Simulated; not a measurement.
# C4Pt2Rb4, a composed functional: a self-consistent calculation at fixed positions

Program: an electronic-structure code (development build), plane waves with its own PAW datasets. The cell is strained, with displaced atoms. It was generated, and needn't be a real material.

## Input

Lengths are in Å, energies in eV and positions fractional. Keys for the starting density, mixing and convergence are left out.

```yaml
crystal:
  lattice:
    - [5.368227, -0.001018, 0.002261]
    - [-2.682795, 4.651333, 5.220014]
    - [2.687195, -4.654534, 5.225124]
  atoms:
    - { symbol: C, position: [0.993412, 0.188484, 0.187617] }
    - { symbol: C, position: [0.004889, 0.688236, 0.690623] }
    - { symbol: C, position: [0.996234, 0.302943, 0.311565] }
    - { symbol: C, position: [0.00565, 0.814939, 0.812403] }
    - { symbol: Pt, position: [0.989943, 0.000347, 0.007302] }
    - { symbol: Pt, position: [0.001823, 0.503416, 0.497209] }
    - { symbol: Rb, position: [0.329283, 0.966061, 0.300797] }
    - { symbol: Rb, position: [0.338229, 0.470391, 0.803017] }
    - { symbol: Rb, position: [0.660155, 0.525247, 0.187867] }
    - { symbol: Rb, position: [0.667034, 0.026979, 0.698029] }
kpoints:
  mp_grid: { grid: [4, 3, 3], shift: [0.5, 0.5, 0.5] }
magnetization:
  spin_polarized: false
scf:
  occupations: { method: fermi_dirac }
  lower_state_search: "off"
hamiltonian:
  pseudopotentials: { kind: paw }
  xc: { exchange: slater, correlation: pbe }
basis:
  ecutwfc: 420
```

## Result

- Free energy: -37771.2499 eV per cell, -3777.1250 eV per atom (its zero depends on the PAW datasets)
- Energy extrapolated to zero smearing: -37771.2482 eV per cell
- Valence electrons: 88
- k-points at the start of the run: 18
- Spin: not polarised

Electrons near each atom are the smooth valence density's integral over a sphere (radii in Å: C 1.06, Pt 1.40, Rb 1.40). The spheres may overlap, only waves up to 11 Å⁻¹ are summed, and the values aren't ionic charges.

| Atom | Electrons |
|---|---|
| C 1 | 4.38 |
| C 2 | 4.20 |
| C 3 | 4.29 |
| C 4 | 4.19 |
| Pt 5 | 17.29 |
| Pt 6 | 17.20 |
| Rb 7 | 7.45 |
| Rb 8 | 7.45 |
| Rb 9 | 7.45 |
| Rb 10 | 7.45 |

Long-wave Fourier components of the smooth valence density, as its integral over the cell times exp(-iG·r), in electrons:

| h k l | d, Å | Re | Im |
|---|---|---|---|
| 0 0 1 | 6.950 | 0.60 | -0.90 |
| 0 1 0 | 6.946 | 0.20 | 0.34 |
| 0 1 1 | 5.223 | 16.4 | -0.99 |
| 1 0 1 | 4.776 | -0.40 | 0.32 |
| 1 -1 0 | 4.773 | 0.08 | 0.94 |
| 0 1 -1 | 4.652 | 29.6 | 0.20 |
| 1 -1 1 | 4.651 | 29.9 | 0.45 |
| 1 0 0 | 4.649 | 29.3 | 0.65 |
| 0 0 2 | 3.475 | 1.51 | -1.12 |
| 1 0 2 | 3.475 | 35.4 | 0.76 |
| 1 1 1 | 3.473 | 1.71 | -0.68 |
| 0 2 0 | 3.473 | 35.2 | -0.07 |
| 1 -1 -1 | 3.472 | 35.0 | 0.84 |
| 1 -2 0 | 3.471 | 1.23 | 1.77 |

This state isn't known to be the ground state.
